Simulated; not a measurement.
# Pb4P6W2, r2SCAN: a self-consistent calculation at fixed positions

Program: an electronic-structure code (development build), plane waves with its own PAW datasets. The cell is a known structure type with other elements put in, at an estimated volume. It was generated, and needn't be a real material.

## Input

Lengths are in Å, energies in eV and positions fractional. Keys for the starting density, mixing and convergence are left out.

```yaml
crystal:
  lattice:
    - [4.009109, 4.519744, 0.0]
    - [4.009109, -4.519744, 0.0]
    - [1.424222, 0.0, -7.466029]
  atoms:
    - { symbol: Pb, position: [0.149, 0.851, 0.0] }
    - { symbol: Pb, position: [0.851, 0.149, 0.5] }
    - { symbol: Pb, position: [0.638, 0.35, 0.92] }
    - { symbol: Pb, position: [0.35, 0.638, 0.42] }
    - { symbol: P, position: [0.162, 0.07, 0.682] }
    - { symbol: P, position: [0.07, 0.162, 0.182] }
    - { symbol: P, position: [0.038, 0.446, 0.962] }
    - { symbol: P, position: [0.446, 0.038, 0.462] }
    - { symbol: P, position: [0.411, 0.321, 0.24] }
    - { symbol: P, position: [0.321, 0.411, 0.74] }
    - { symbol: W, position: [0.598, 0.908, 0.004] }
    - { symbol: W, position: [0.908, 0.598, 0.504] }
kpoints:
  mp_grid: { grid: [3, 3, 3], shift: [0.5, 0.5, 0.5] }
magnetization:
  spin_polarized: false
scf:
  occupations: { method: fermi_dirac, width: 0.0311 }
  lower_state_search: "off"
hamiltonian:
  pseudopotentials: { kind: paw }
  xc: r2scan
basis:
  ecutwfc: 500
```

## Result

- Free energy: -73015.1413 eV per cell, -6084.5951 eV per atom (its zero depends on the PAW datasets)
- Energy extrapolated to zero smearing: -73015.1147 eV per cell
- Valence electrons: 114
- k-points at the start of the run: 10
- Spin: not polarised

Electrons near each atom are the smooth valence density's integral over a sphere (radii in Å: Pb 1.40, P 1.39, W 1.40). The spheres may overlap, only waves up to 11 Å⁻¹ are summed, and the values aren't ionic charges.

| Atom | Electrons |
|---|---|
| Pb 1 | 12.30 |
| Pb 2 | 12.30 |
| Pb 3 | 12.33 |
| Pb 4 | 12.33 |
| P 5 | 4.69 |
| P 6 | 4.69 |
| P 7 | 4.73 |
| P 8 | 4.73 |
| P 9 | 4.67 |
| P 10 | 4.67 |
| W 11 | 12.13 |
| W 12 | 12.13 |

Long-wave Fourier components of the smooth valence density, as its integral over the cell times exp(-iG·r), in electrons:

| h k l | d, Å | Re | Im |
|---|---|---|---|
| 0 1 0 | 5.938 | 0.36 | 0.06 |
| 1 0 0 | 5.938 | 0.36 | 0.06 |
| 0 1 1 | 5.005 | 17.5 | -0.70 |
| 1 0 1 | 5.005 | -17.5 | 0.70 |
| 1 -1 0 | 4.520 | -13.5 | 0.00 |
| 0 1 -1 | 4.357 | 5.75 | 2.84 |
| 1 0 -1 | 4.357 | -5.75 | -2.84 |
| 1 1 0 | 3.938 | 13.6 | 1.53 |
| 1 -1 1 | 3.866 | 8.29 | -12.7 |
| 1 -1 -1 | 3.866 | -8.29 | -12.7 |
| 0 0 2 | 3.733 | 42.1 | 12.4 |
| 0 1 2 | 3.383 | 4.21 | 2.08 |
| 1 0 2 | 3.383 | 4.21 | 2.08 |
| 1 1 2 | 3.005 | 2.56 | 11.2 |

This state isn't known to be the ground state.
